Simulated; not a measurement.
# Sb4Rh8, r2SCAN: a self-consistent calculation at fixed positions

Program: an electronic-structure code (development build), plane waves with its own PAW datasets. The cell is strained, with displaced atoms. It was generated, and needn't be a real material.

## Input

Lengths are in Å, energies in eV and positions fractional. Keys for the starting density, mixing and convergence are left out.

```yaml
crystal:
  lattice:
    - [5.887592, -0.026747, 0.024583]
    - [-0.019496, 4.199984, -0.010332]
    - [0.034067, -0.019644, 8.080353]
  atoms:
    - { symbol: Sb, position: [0.314659, 0.210376, 0.104352] }
    - { symbol: Sb, position: [0.254998, 0.762041, 0.628825] }
    - { symbol: Sb, position: [0.772664, 0.255222, 0.396393] }
    - { symbol: Sb, position: [0.736463, 0.777609, 0.888604] }
    - { symbol: Rh, position: [0.947304, 0.165495, 0.682661] }
    - { symbol: Rh, position: [0.559615, 0.759021, 0.23356] }
    - { symbol: Rh, position: [0.436102, 0.238569, 0.815853] }
    - { symbol: Rh, position: [0.07868, 0.735408, 0.307372] }
    - { symbol: Rh, position: [0.849622, 0.215774, 0.060921] }
    - { symbol: Rh, position: [0.683785, 0.793699, 0.553078] }
    - { symbol: Rh, position: [0.339685, 0.269367, 0.40369] }
    - { symbol: Rh, position: [0.144962, 0.73143, 0.947289] }
kpoints:
  mp_grid: { grid: [3, 4, 3], shift: [0.5, 0.0, 0.5] }
magnetization:
  spin_polarized: false
scf:
  occupations: { method: fermi_dirac, width: 0.0191 }
  lower_state_search: "off"
hamiltonian:
  pseudopotentials: { kind: paw }
  xc: r2scan
basis:
  ecutwfc: 500
```

## Result

- Free energy: -77320.3009 eV per cell, -6443.3584 eV per atom (its zero depends on the PAW datasets)
- Energy extrapolated to zero smearing: -77320.2947 eV per cell
- Valence electrons: 196
- k-points at the start of the run: 19
- Spin: not polarised

Electrons near each atom are the smooth valence density's integral over a sphere (radii in Å: Sb 1.40, Rh 1.40). The spheres may overlap, only waves up to 11 Å⁻¹ are summed, and the values aren't ionic charges.

| Atom | Electrons |
|---|---|
| Sb 1 | 13.48 |
| Sb 2 | 13.31 |
| Sb 3 | 13.51 |
| Sb 4 | 13.43 |
| Rh 5 | 16.47 |
| Rh 6 | 16.34 |
| Rh 7 | 16.37 |
| Rh 8 | 16.21 |
| Rh 9 | 16.39 |
| Rh 10 | 16.67 |
| Rh 11 | 16.51 |
| Rh 12 | 16.49 |

Long-wave Fourier components of the smooth valence density, as its integral over the cell times exp(-iG·r), in electrons:

| h k l | d, Å | Re | Im |
|---|---|---|---|
| 0 0 1 | 8.080 | -1.42 | -4.16 |
| 1 0 0 | 5.887 | -1.15 | -0.40 |
| 1 0 1 | 4.777 | 3.51 | 0.51 |
| 1 0 -1 | 4.739 | 7.36 | -9.04 |
| 0 1 0 | 4.200 | 15.7 | 1.77 |
| 0 0 2 | 4.040 | 1.53 | 8.78 |
| 0 1 -1 | 3.734 | 1.18 | -11.4 |
| 0 1 1 | 3.719 | -0.18 | 4.35 |
| 1 -1 0 | 3.434 | 2.89 | 4.20 |
| 1 1 0 | 3.404 | 1.67 | 12.1 |
| 1 0 2 | 3.344 | 8.97 | 1.44 |
| 1 0 -2 | 3.318 | 4.66 | 13.4 |
| 1 -1 1 | 3.170 | -5.65 | -3.55 |
| 1 -1 -1 | 3.150 | -0.58 | -12.7 |

This state isn't known to be the ground state.
